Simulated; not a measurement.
# AsF3Cl4S4, r2SCAN: a self-consistent calculation at fixed positions

Program: an electronic-structure code (development build), plane waves with its own PAW datasets. The cell is a crystal's, with a point defect. It was generated, and needn't be a real material.

## Input

Lengths are in Å, energies in eV and positions fractional. Keys for the starting density, mixing and convergence are left out.

```yaml
crystal:
  lattice:
    - [5.979166, 0.058561, -0.052424]
    - [0.041727, 4.491692, 0.167606]
    - [-0.086741, 0.389198, 10.711562]
  atoms:
    - { symbol: As, position: [0.4245, 0.221513, 0.514645] }
    - { symbol: F, position: [0.101818, 0.740352, 0.026299] }
    - { symbol: F, position: [0.882482, 0.226157, 0.977755] }
    - { symbol: F, position: [0.629019, 0.701722, 0.456925] }
    - { symbol: Cl, position: [0.379319, 0.304417, 0.86025] }
    - { symbol: Cl, position: [0.126269, 0.699476, 0.385455] }
    - { symbol: Cl, position: [0.904458, 0.240302, 0.632645] }
    - { symbol: Cl, position: [0.596925, 0.770256, 0.144341] }
    - { symbol: S, position: [0.217585, 0.193525, 0.107759] }
    - { symbol: S, position: [0.31876, 0.747183, 0.592339] }
    - { symbol: S, position: [0.683774, 0.230305, 0.406994] }
    - { symbol: S, position: [0.783525, 0.744072, 0.921744] }
kpoints:
  mp_grid: { grid: [3, 4, 2], shift: [0.0, 0.5, 0.0] }
magnetization:
  spin_polarized: false
scf:
  occupations: { method: fermi_dirac }
  lower_state_search: "off"
hamiltonian:
  pseudopotentials: { kind: paw }
  xc: r2scan
basis:
  ecutwfc: 500
```

## Result

- Free energy: -15236.8908 eV per cell, -1269.7409 eV per atom (its zero depends on the PAW datasets)
- Energy extrapolated to zero smearing: -15236.6476 eV per cell
- Valence electrons: 88
- k-points at the start of the run: 12
- Spin: not polarised

Electrons near each atom are the smooth valence density's integral over a sphere (radii in Å: As 1.40, F 0.96, Cl 1.28, S 1.32). The spheres may overlap, only waves up to 11 Å⁻¹ are summed, and the values aren't ionic charges.

| Atom | Electrons |
|---|---|
| As 1 | 14.25 |
| F 2 | 6.51 |
| F 3 | 6.51 |
| F 4 | 6.60 |
| Cl 5 | 5.94 |
| Cl 6 | 6.03 |
| Cl 7 | 6.04 |
| Cl 8 | 5.93 |
| S 9 | 4.55 |
| S 10 | 4.95 |
| S 11 | 5.29 |
| S 12 | 4.52 |

Long-wave Fourier components of the smooth valence density, as its integral over the cell times exp(-iG·r), in electrons:

| h k l | d, Å | Re | Im |
|---|---|---|---|
| 0 0 1 | 10.688 | -8.48 | -1.09 |
| 1 0 0 | 5.978 | -8.06 | -2.22 |
| 0 0 2 | 5.344 | 35.2 | 0.05 |
| 1 0 -1 | 5.258 | 17.6 | 1.17 |
| 1 0 1 | 5.178 | 19.1 | 3.62 |
| 0 1 0 | 4.482 | 0.10 | -5.66 |
| 0 1 1 | 4.247 | 11.7 | 5.31 |
| 0 1 -1 | 4.029 | -9.37 | 6.68 |
| 1 0 -2 | 4.020 | 1.95 | 0.61 |
| 1 0 2 | 3.949 | -9.51 | -1.52 |
| 1 1 0 | 3.621 | -1.66 | 5.27 |
| 0 1 2 | 3.566 | -0.04 | -9.19 |
| 0 0 3 | 3.563 | -5.96 | -2.03 |
| 1 -1 0 | 3.552 | 1.27 | -4.60 |

This state isn't known to be the ground state.
